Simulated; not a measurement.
# Hg2Cs4Se4, a composed functional: a self-consistent calculation at fixed positions

Program: an electronic-structure code (development build), plane waves with its own PAW datasets. The cell matches entry 4349600 of the Crystallography Open Database, at 1.025 times its volume per atom.

## Input

Lengths are in Å, energies in eV and positions fractional. Keys for the starting density, mixing and convergence are left out.

```yaml
crystal:
  lattice:
    - [8.253147, 0.0, 0.0]
    - [0.0, 10.416335, 0.0]
    - [0.0, 0.0, 4.750483]
  atoms:
    - { symbol: Hg, position: [0.5, 0.5, 0.0] }
    - { symbol: Hg, position: [0.0, 0.0, 0.0] }
    - { symbol: Cs, position: [0.39222, 0.83311, 0.5] }
    - { symbol: Cs, position: [0.60778, 0.16689, 0.5] }
    - { symbol: Cs, position: [0.89222, 0.66689, 0.5] }
    - { symbol: Cs, position: [0.10778, 0.33311, 0.5] }
    - { symbol: Se, position: [0.23025, 0.59445, 0.0] }
    - { symbol: Se, position: [0.76975, 0.40555, 0.0] }
    - { symbol: Se, position: [0.73025, 0.90555, 0.0] }
    - { symbol: Se, position: [0.26975, 0.09445, 0.0] }
kpoints:
  mp_grid: { grid: [1, 1, 3], shift: [0, 0, 0] }
magnetization:
  spin_polarized: false
scf:
  occupations: { method: fermi_dirac, width: 0.0685 }
hamiltonian:
  pseudopotentials: { kind: paw }
  xc:
    exchange: pbe
    correlation: pbe
    exx: [{ coeff: 0.262, omega: 0.966 }, { coeff: 0.034 }]
basis:
  ecutwfc: 420
```

## Result

The hybrid ran on the mesh above. Its free energy and density were then corrected to a 2×2×4 mesh, by adding the change that a PBE run showed between the two meshes.

- Free energy: -72223.0602 eV per cell, -7222.3060 eV per atom (its zero depends on the PAW datasets)
- Valence electrons: 140
- k-points at the start of the run: 2
- Spin: not polarised

Electrons near each atom are the smooth valence density's integral over a sphere (radii in Å: Hg 1.40, Cs 1.40, Se 1.40). The spheres may overlap, only waves up to 11 Å⁻¹ are summed, and the values aren't ionic charges.

| Atom | Electrons |
|---|---|
| Hg 1 | 18.67 |
| Hg 2 | 18.67 |
| Cs 3 | 6.71 |
| Cs 4 | 6.71 |
| Cs 5 | 6.71 |
| Cs 6 | 6.71 |
| Se 7 | 15.03 |
| Se 8 | 15.03 |
| Se 9 | 15.03 |
| Se 10 | 15.03 |

Long-wave Fourier components of the smooth valence density, as its integral over the cell times exp(-iG·r), in electrons:

| h k l | d, Å | Re | Im |
|---|---|---|---|
| 1 1 0 | 6.469 | 18.9 | 0.00 |
| 1 -1 0 | 6.469 | 18.9 | 0.00 |
| 0 2 0 | 5.208 | 42.8 | 0.00 |
| 0 0 1 | 4.750 | 65.0 | 0.00 |
| 1 2 0 | 4.404 | -38.0 | 0.00 |
| 1 -2 0 | 4.404 | 38.0 | 0.00 |
| 2 0 0 | 4.127 | -16.0 | 0.00 |
| 2 1 0 | 3.837 | -8.46 | 0.00 |
| 2 -1 0 | 3.837 | 8.46 | 0.00 |
| 1 1 1 | 3.829 | 31.3 | 0.00 |
| 1 1 -1 | 3.829 | 31.3 | 0.00 |
| 1 -1 1 | 3.829 | 31.3 | 0.00 |
| 1 -1 -1 | 3.829 | 31.3 | 0.00 |
| 0 2 1 | 3.510 | 53.8 | 0.00 |

This state isn't known to be the ground state.
